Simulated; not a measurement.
# F6CrHg, PBE: a self-consistent calculation at fixed positions

Program: an electronic-structure code (development build), plane waves with its own PAW datasets. The cell is strained, with displaced atoms. It was generated, and needn't be a real material.

## Input

Lengths are in Å, energies in eV and positions fractional. Keys for the starting density, mixing and convergence are left out.

```yaml
crystal:
  lattice:
    - [5.142766, 0.002505, 0.014179]
    - [-2.569214, 4.476027, -0.015912]
    - [0.011701, -2.994297, 4.792599]
  atoms:
    - { symbol: F, position: [0.203797, 0.827555, 0.767716] }
    - { symbol: F, position: [0.895083, 0.133149, 0.768764] }
    - { symbol: F, position: [0.608074, 0.544124, 0.80673] }
    - { symbol: F, position: [0.805593, 0.187584, 0.221905] }
    - { symbol: F, position: [0.09315, 0.858712, 0.235406] }
    - { symbol: F, position: [0.399069, 0.517927, 0.261375] }
    - { symbol: Cr, position: [0.971901, 0.997617, 0.942206] }
    - { symbol: Hg, position: [0.5228, 0.028703, 0.543526] }
kpoints:
  mp_grid: { grid: [4, 5, 4], shift: [0.5, 0.5, 0.0] }
magnetization:
  spin_polarized: false
scf:
  occupations: { method: fermi_dirac }
  lower_state_search: "off"
hamiltonian:
  pseudopotentials: { kind: paw }
  xc: pbe
basis:
  ecutwfc: 420
```

## Result

- Free energy: -22037.3625 eV per cell, -2754.6703 eV per atom (its zero depends on the PAW datasets)
- Energy extrapolated to zero smearing: -22037.2018 eV per cell
- Valence electrons: 76
- k-points at the start of the run: 40
- Spin: not polarised

Electrons near each atom are the smooth valence density's integral over a sphere (radii in Å: F 0.96, Cr 1.40, Hg 1.40). The spheres may overlap, only waves up to 11 Å⁻¹ are summed, and the values aren't ionic charges.

| Atom | Electrons |
|---|---|
| F 1 | 6.69 |
| F 2 | 6.90 |
| F 3 | 6.68 |
| F 4 | 6.64 |
| F 5 | 6.62 |
| F 6 | 6.65 |
| Cr 7 | 15.00 |
| Hg 8 | 18.63 |

Long-wave Fourier components of the smooth valence density, as its integral over the cell times exp(-iG·r), in electrons:

| h k l | d, Å | Re | Im |
|---|---|---|---|
| 0 0 1 | 4.787 | 0.01 | 7.68 |
| 0 1 -1 | 4.279 | -2.51 | -6.33 |
| 1 0 0 | 4.264 | -0.42 | 4.48 |
| 1 -1 0 | 4.249 | -2.29 | 2.69 |
| 1 -1 1 | 3.799 | 26.1 | 1.78 |
| 0 1 0 | 3.792 | 25.7 | -0.05 |
| 1 0 -1 | 3.785 | 27.5 | 2.28 |
| 0 1 -2 | 2.806 | 17.7 | 0.52 |
| 1 0 1 | 2.801 | 16.1 | 1.39 |
| 1 -1 -1 | 2.787 | 17.8 | 0.60 |
| 1 1 -1 | 2.583 | 12.4 | -2.05 |
| 1 -2 1 | 2.580 | -0.31 | 2.33 |
| 2 -1 0 | 2.571 | 1.53 | 0.94 |
| 1 -1 2 | 2.422 | -4.33 | 13.6 |

This state isn't known to be the ground state.
